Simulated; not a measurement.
# U2Sb2, PBE: a self-consistent calculation at fixed positions

Program: an electronic-structure code (development build), plane waves with its own PAW datasets. The cell is a known structure type with other elements put in, at an estimated volume. It was generated, and needn't be a real material.

## Input

Lengths are in Å, energies in eV and positions fractional. Keys for the starting density, mixing and convergence are left out.

```yaml
crystal:
  lattice:
    - [3.15854466, 3.15854466, 0.0]
    - [-3.15854466, 3.15854466, 0.0]
    - [0.0, 0.0, 6.31708932]
  atoms:
    - { symbol: U, position: [0.0, 0.0, 0.0], spin: 3.0 }
    - { symbol: U, position: [0.5, 0.5, 0.5], spin: 3.0 }
    - { symbol: Sb, position: [0.0, 0.0, 0.5] }
    - { symbol: Sb, position: [0.5, 0.5, 0.0] }
kpoints:
  mp_grid: { grid: [4, 4, 3], shift: [0.5, 0.5, 0.0] }
magnetization:
  spin_polarized: true
scf:
  occupations: { method: fermi_dirac }
hamiltonian:
  pseudopotentials: { kind: paw }
  xc: pbe
basis:
  ecutwfc: 420
```

## Result

- Free energy: -41150.8847 eV per cell, -10287.7212 eV per atom (its zero depends on the PAW datasets)
- Energy extrapolated to zero smearing: -41150.6871 eV per cell
- Valence electrons: 58
- k-points at the start of the run: 24 (the crystal's symmetry wasn't imposed)
- Spin: collinear
- Total spin moment of the cell: about 5.7 μB

Electrons near each atom are the smooth valence density's integral over a sphere (radii in Å: U 1.40, Sb 1.40). The spheres may overlap, only waves up to 11 Å⁻¹ are summed, and the values aren't ionic charges. The spin moments are the program's own, from other spheres that don't overlap.

| Atom | Electrons | Spin moment, μB |
|---|---|---|
| U 1 | 10.84 | 2.50 |
| U 2 | 10.84 | 2.51 |
| Sb 3 | 13.31 | -0.07 |
| Sb 4 | 13.31 | -0.07 |

Long-wave Fourier components of the smooth valence density, as the integral over the cell of the density times exp(-iG·r), in electrons:

| h k l | d, Å | Re | Im |
|---|---|---|---|
| 0 1 1 | 3.647 | -6.27 | 0.00 |
| 0 1 -1 | 3.647 | -6.27 | 0.00 |
| 1 0 1 | 3.647 | -6.27 | 0.00 |
| 1 0 -1 | 3.647 | -6.27 | 0.00 |
| 0 0 2 | 3.159 | 30.4 | 0.00 |
| 1 1 0 | 3.159 | 30.4 | 0.00 |
| 1 -1 0 | 3.159 | 30.4 | 0.00 |
| 0 2 0 | 2.233 | 19.3 | 0.00 |
| 1 1 2 | 2.233 | 19.3 | 0.00 |
| 1 1 -2 | 2.233 | 19.3 | 0.00 |
| 1 -1 2 | 2.233 | 19.3 | 0.00 |
| 1 -1 -2 | 2.233 | 19.3 | 0.00 |
| 2 0 0 | 2.233 | 19.3 | 0.00 |
| 0 1 3 | 1.905 | -7.23 | 0.00 |

This state isn't known to be the ground state. An open f shell has many self-consistent states, and a run often ends in a higher one.
